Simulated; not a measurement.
# BaSi6, HSE06: a self-consistent calculation at fixed positions

Program: an electronic-structure code (development build), plane waves with its own PAW datasets. The cell is a known structure type with other elements put in, then strained and with its atoms displaced. It was generated, and needn't be a real material.

## Input

Lengths are in Å, energies in eV and positions fractional. Keys for the starting density, mixing and convergence are left out.

```yaml
crystal:
  lattice:
    - [5.093201, -0.022384, -0.042241]
    - [-0.022384, 5.160336, -0.022863]
    - [-0.042241, -0.022863, 5.135399]
  atoms:
    - { symbol: Ba, position: [0.006681, 0.999874, 0.999794] }
    - { symbol: Si, position: [0.17725, 0.498231, 0.507663] }
    - { symbol: Si, position: [0.510687, 0.18961, 0.497656] }
    - { symbol: Si, position: [0.776565, 0.510571, 0.515893] }
    - { symbol: Si, position: [0.501624, 0.800497, 0.49512] }
    - { symbol: Si, position: [0.499871, 0.496253, 0.173203] }
    - { symbol: Si, position: [0.516505, 0.489051, 0.797787] }
kpoints:
  mp_grid: { grid: [2, 2, 2], shift: [0, 0, 0] }
magnetization:
  spin_polarized: false
scf:
  occupations: { method: fermi_dirac, width: 0.0174 }
hamiltonian:
  pseudopotentials: { kind: paw }
  xc: hse06
basis:
  ecutwfc: 420
```

## Result

The hybrid ran on the mesh above. Its free energy and density were then corrected to a 4×4×4 mesh, by adding the change that a PBE run showed between the two meshes.

- Free energy: -9763.0242 eV per cell, -1394.7177 eV per atom (its zero depends on the PAW datasets)
- Valence electrons: 34
- k-points at the start of the run: 8
- Spin: not polarised

Electrons near each atom are the smooth valence density's integral over a sphere (radii in Å: Ba 1.40, Si 1.40). The spheres may overlap, only waves up to 11 Å⁻¹ are summed, and the values aren't ionic charges.

| Atom | Electrons |
|---|---|
| Ba 1 | 7.32 |
| Si 2 | 4.12 |
| Si 3 | 4.38 |
| Si 4 | 4.81 |
| Si 5 | 4.46 |
| Si 6 | 4.27 |
| Si 7 | 4.71 |

Long-wave Fourier components of the smooth valence density, as its integral over the cell times exp(-iG·r), in electrons:

| h k l | d, Å | Re | Im |
|---|---|---|---|
| 0 1 0 | 5.160 | -2.20 | -0.03 |
| 0 0 1 | 5.135 | -1.99 | 0.49 |
| 1 0 0 | 5.093 | -2.41 | 0.48 |
| 0 1 -1 | 3.656 | 5.40 | 0.23 |
| 1 0 -1 | 3.646 | 5.91 | -0.48 |
| 1 -1 0 | 3.641 | 5.79 | -0.66 |
| 0 1 1 | 3.623 | 5.54 | -0.63 |
| 1 1 0 | 3.609 | 5.65 | -0.37 |
| 1 0 1 | 3.586 | 5.24 | -0.43 |
| 1 1 -1 | 2.978 | 5.37 | -0.10 |
| 1 -1 -1 | 2.978 | 5.15 | -0.21 |
| 1 -1 1 | 2.962 | 5.61 | -0.07 |
| 1 1 1 | 2.928 | 5.35 | 0.05 |
| 0 2 0 | 2.580 | 4.32 | 0.00 |

This state isn't known to be the ground state.
